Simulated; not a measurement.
# Re2Cr2Si2, a composed functional +U: a self-consistent calculation at fixed positions

Program: an electronic-structure code (development build), plane waves with its own PAW datasets. The cell is a known structure type with other elements put in, at an estimated volume. It was generated, and needn't be a real material.

## Input

Lengths are in Å, energies in eV and positions fractional. Keys for the starting density, mixing and convergence are left out.

```yaml
crystal:
  lattice:
    - [3.060006, 0.0, 0.0]
    - [0.0, 3.060006, 0.0]
    - [0.0, 0.0, 7.715637]
  atoms:
    - { symbol: Re, position: [0.75, 0.75, 0.73063], spin: 2.0 }
    - { symbol: Re, position: [0.25, 0.25, 0.26937], spin: 2.0 }
    - { symbol: Cr, position: [0.25, 0.25, 0.9146], spin: 3.0 }
    - { symbol: Cr, position: [0.75, 0.75, 0.0854], spin: 3.0 }
    - { symbol: Si, position: [0.75, 0.75, 0.4152] }
    - { symbol: Si, position: [0.25, 0.25, 0.5848] }
kpoints:
  mp_grid: { grid: [6, 6, 3], shift: [0.5, 0.5, 0.0] }
magnetization:
  spin_polarized: true
scf:
  occupations: { method: fermi_dirac }
hamiltonian:
  pseudopotentials: { kind: paw }
  xc: { exchange: r2scan, correlation: pbe }
  hubbard:
    sites: [{ species: Cr, l: d, u_eff: 5.16 }]
    projectors: all-electron-ortho-atomic
basis:
  ecutwfc: 500
```

## Result

- Free energy: -29793.3548 eV per cell, -4965.5591 eV per atom (its zero depends on the PAW datasets)
- Energy extrapolated to zero smearing: -29793.2852 eV per cell
- Valence electrons: 66
- k-points at the start of the run: 54 (the crystal's symmetry wasn't imposed)
- Spin: collinear
- Total spin moment of the cell: about 0.0 μB

Electrons near each atom are the smooth valence density's integral over a sphere (radii in Å: Re 1.40, Cr 1.40, Si 1.40). The spheres may overlap, only waves up to 11 Å⁻¹ are summed, and the values aren't ionic charges. The spin moments are the program's own, from other spheres that don't overlap.

| Atom | Electrons | Spin moment, μB |
|---|---|---|
| Re 1 | 14.33 | -0.39 |
| Re 2 | 14.33 | 0.39 |
| Cr 3 | 13.96 | 3.58 |
| Cr 4 | 13.96 | -3.58 |
| Si 5 | 4.53 | -0.02 |
| Si 6 | 4.53 | 0.02 |

Long-wave Fourier components of the smooth valence density, as its integral over the cell times exp(-iG·r), in electrons:

| h k l | d, Å | Re | Im |
|---|---|---|---|
| 0 0 1 | 7.716 | 13.4 | 0.00 |
| 0 0 2 | 3.858 | -7.91 | 0.00 |
| 0 1 1 | 2.845 | -5.25 | 0.00 |
| 0 1 -1 | 2.845 | 5.25 | 0.00 |
| 1 0 1 | 2.845 | -5.25 | 0.00 |
| 1 0 -1 | 2.845 | 5.25 | 0.00 |
| 0 0 3 | 2.572 | 4.52 | 0.00 |
| 0 1 2 | 2.397 | 16.4 | 0.00 |
| 0 1 -2 | 2.397 | -16.4 | 0.00 |
| 1 0 2 | 2.397 | 16.4 | 0.00 |
| 1 0 -2 | 2.397 | -16.4 | 0.00 |
| 1 1 0 | 2.164 | -25.4 | 0.00 |
| 1 -1 0 | 2.164 | 25.4 | 0.00 |
| 1 1 1 | 2.083 | -10.5 | 0.00 |

This state isn't known to be the ground state.
